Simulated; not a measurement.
# Ni8Sn4, PBE: a self-consistent calculation at fixed positions

Program: an electronic-structure code (development build), plane waves with its own PAW datasets. The cell is a known structure type with other elements put in, then strained and with its atoms displaced. It was generated, and needn't be a real material.

## Input

Lengths are in Å, energies in eV and positions fractional. Keys for the starting density, mixing and convergence are left out.

```yaml
crystal:
  lattice:
    - [5.395203, -0.014218, -0.031456]
    - [-0.010872, 4.107702, 0.000816]
    - [-0.046779, 0.001586, 7.962778]
  atoms:
    - { symbol: Ni, position: [0.996919, 0.259095, 0.159454] }
    - { symbol: Ni, position: [0.47838, 0.736997, 0.739528] }
    - { symbol: Ni, position: [0.521524, 0.208675, 0.281818] }
    - { symbol: Ni, position: [0.934411, 0.747048, 0.785135] }
    - { symbol: Ni, position: [0.148274, 0.298599, 0.572705] }
    - { symbol: Ni, position: [0.327688, 0.797777, 0.084905] }
    - { symbol: Ni, position: [0.704499, 0.263135, 0.909729] }
    - { symbol: Ni, position: [0.854046, 0.752182, 0.419315] }
    - { symbol: Sn, position: [0.729012, 0.192152, 0.605657] }
    - { symbol: Sn, position: [0.802292, 0.775777, 0.112216] }
    - { symbol: Sn, position: [0.24374, 0.272326, 0.88216] }
    - { symbol: Sn, position: [0.275419, 0.759094, 0.36345] }
kpoints:
  mp_grid: { grid: [4, 5, 3], shift: [0.5, 0.5, 0.0] }
magnetization:
  spin_polarized: false
scf:
  occupations: { method: fermi_dirac }
  lower_state_search: "off"
hamiltonian:
  pseudopotentials: { kind: paw }
  xc: pbe
basis:
  ecutwfc: 420
```

## Result

- Free energy: -70813.5116 eV per cell, -5901.1260 eV per atom (its zero depends on the PAW datasets)
- Energy extrapolated to zero smearing: -70813.3910 eV per cell
- Valence electrons: 200
- k-points at the start of the run: 30
- Spin: not polarised

Electrons near each atom are the smooth valence density's integral over a sphere (radii in Å: Ni 1.38, Sn 1.40). The spheres may overlap, only waves up to 11 Å⁻¹ are summed, and the values aren't ionic charges.

| Atom | Electrons |
|---|---|
| Ni 1 | 17.90 |
| Ni 2 | 17.60 |
| Ni 3 | 17.65 |
| Ni 4 | 17.64 |
| Ni 5 | 17.68 |
| Ni 6 | 17.91 |
| Ni 7 | 17.86 |
| Ni 8 | 17.80 |
| Sn 9 | 12.58 |
| Sn 10 | 12.69 |
| Sn 11 | 12.51 |
| Sn 12 | 12.64 |

Long-wave Fourier components of the smooth valence density, as its integral over the cell times exp(-iG·r), in electrons:

| h k l | d, Å | Re | Im |
|---|---|---|---|
| 0 0 1 | 7.962 | 8.09 | 0.87 |
| 1 0 0 | 5.395 | 7.20 | 7.42 |
| 1 0 -1 | 4.491 | -0.04 | 0.97 |
| 1 0 1 | 4.442 | -12.0 | 0.72 |
| 0 1 0 | 4.108 | 4.85 | 1.17 |
| 0 0 2 | 3.981 | -14.7 | -1.79 |
| 0 1 1 | 3.651 | 0.43 | -12.1 |
| 0 1 -1 | 3.650 | 4.68 | 7.28 |
| 1 -1 0 | 3.276 | -9.39 | 5.72 |
| 1 1 0 | 3.260 | -5.98 | 3.14 |
| 1 0 -2 | 3.221 | 25.7 | 8.26 |
| 1 0 2 | 3.186 | 2.87 | -13.3 |
| 1 -1 -1 | 3.038 | -4.14 | -10.7 |
| 1 1 -1 | 3.024 | 15.9 | -13.2 |

This state isn't known to be the ground state.
